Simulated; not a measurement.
# Ga2SiMn3Ho3, PBE +U: a self-consistent calculation at fixed positions

Program: an electronic-structure code (development build), plane waves with its own PAW datasets. The cell is strained, with displaced atoms. It was generated, and needn't be a real material.

## Input

Lengths are in Å, energies in eV and positions fractional. Keys for the starting density, mixing and convergence are left out.

```yaml
crystal:
  lattice:
    - [3.597259, 5.699328, -0.209866]
    - [-3.570179, 5.683694, -0.107576]
    - [-0.062443, -0.111881, 4.13838]
  atoms:
    - { symbol: Ga, position: [0.356443, 0.320856, 0.995921], spin: 0.0 }
    - { symbol: Ga, position: [0.673318, 0.651031, 0.994904], spin: 0.0 }
    - { symbol: Si, position: [0.989659, 0.002199, 0.501047], spin: 0.0 }
    - { symbol: Mn, position: [0.248136, 0.756836, 0.979108], spin: 4.5 }
    - { symbol: Mn, position: [0.752561, 0.004475, 0.981893], spin: -4.5 }
    - { symbol: Mn, position: [0.008175, 0.234306, 0.97349], spin: 4.5 }
    - { symbol: Ho, position: [0.553066, 0.446098, 0.468091], spin: -4.0 }
    - { symbol: Ho, position: [0.434948, 0.99899, 0.507397], spin: 4.0 }
    - { symbol: Ho, position: [0.97697, 0.577836, 0.480594], spin: -4.0 }
kpoints:
  mp_grid: { grid: [3, 3, 4], shift: [0.0, 0.0, 0.0] }
magnetization:
  spin_polarized: true
scf:
  occupations: { method: tetrahedron }
hamiltonian:
  pseudopotentials: { kind: paw }
  xc: pbe
  hubbard:
    projectors: all-electron-ortho-atomic
    sites:
      - { species: Ho, l: f, u: 7.1, j: 0.59 }
      - { species: Mn, l: d, u: 6.78, j: 0.59 }
basis:
  ecutwfc: 420
```

## Result

- Free energy: -53852.1072 eV per cell, -5983.5675 eV per atom (its zero depends on the PAW datasets)
- Valence electrons: 138
- k-points at the start of the run: 19
- Spin: collinear
- Total spin moment of the cell: about 0.0 μB

Electrons near each atom are the smooth valence density's integral over a sphere (radii in Å: Ga 1.40, Si 1.40, Mn 1.40, Ho 1.40). The spheres may overlap, only waves up to 11 Å⁻¹ are summed, and the values aren't ionic charges. The spin moments are the program's own, from other spheres that don't overlap.

| Atom | Electrons | Spin moment, μB |
|---|---|---|
| Ga 1 | 12.45 | -0.01 |
| Ga 2 | 12.49 | -0.02 |
| Si 3 | 3.50 | -0.03 |
| Mn 4 | 14.11 | 4.38 |
| Mn 5 | 14.19 | -4.35 |
| Mn 6 | 14.15 | 4.28 |
| Ho 7 | 18.99 | -4.09 |
| Ho 8 | 18.90 | 4.01 |
| Ho 9 | 18.92 | -4.08 |

Long-wave Fourier components of the smooth valence density, as its integral over the cell times exp(-iG·r), in electrons:

| h k l | d, Å | Re | Im |
|---|---|---|---|
| 1 0 0 | 6.071 | -12.1 | 2.06 |
| 0 1 0 | 6.053 | -8.83 | 1.23 |
| 1 1 0 | 5.685 | -8.54 | -1.33 |
| 0 0 1 | 4.132 | 6.95 | 1.16 |
| 1 -1 0 | 3.583 | -2.36 | -5.70 |
| 1 0 -1 | 3.505 | 9.98 | -2.64 |
| 1 1 -1 | 3.433 | 12.8 | 1.12 |
| 0 1 -1 | 3.420 | 12.5 | -9.47 |
| 0 1 1 | 3.406 | 13.0 | 3.00 |
| 2 1 0 | 3.355 | -8.40 | -4.88 |
| 1 2 0 | 3.346 | -5.42 | 0.48 |
| 1 0 1 | 3.333 | 13.2 | 1.33 |
| 1 1 1 | 3.259 | 15.6 | 0.12 |
| 2 0 0 | 3.035 | 16.1 | 5.97 |

A later search on this cell and these settings reached a lower state, so the state above isn't the ground state. An open f shell has many self-consistent states, and a run often ends in a higher one.
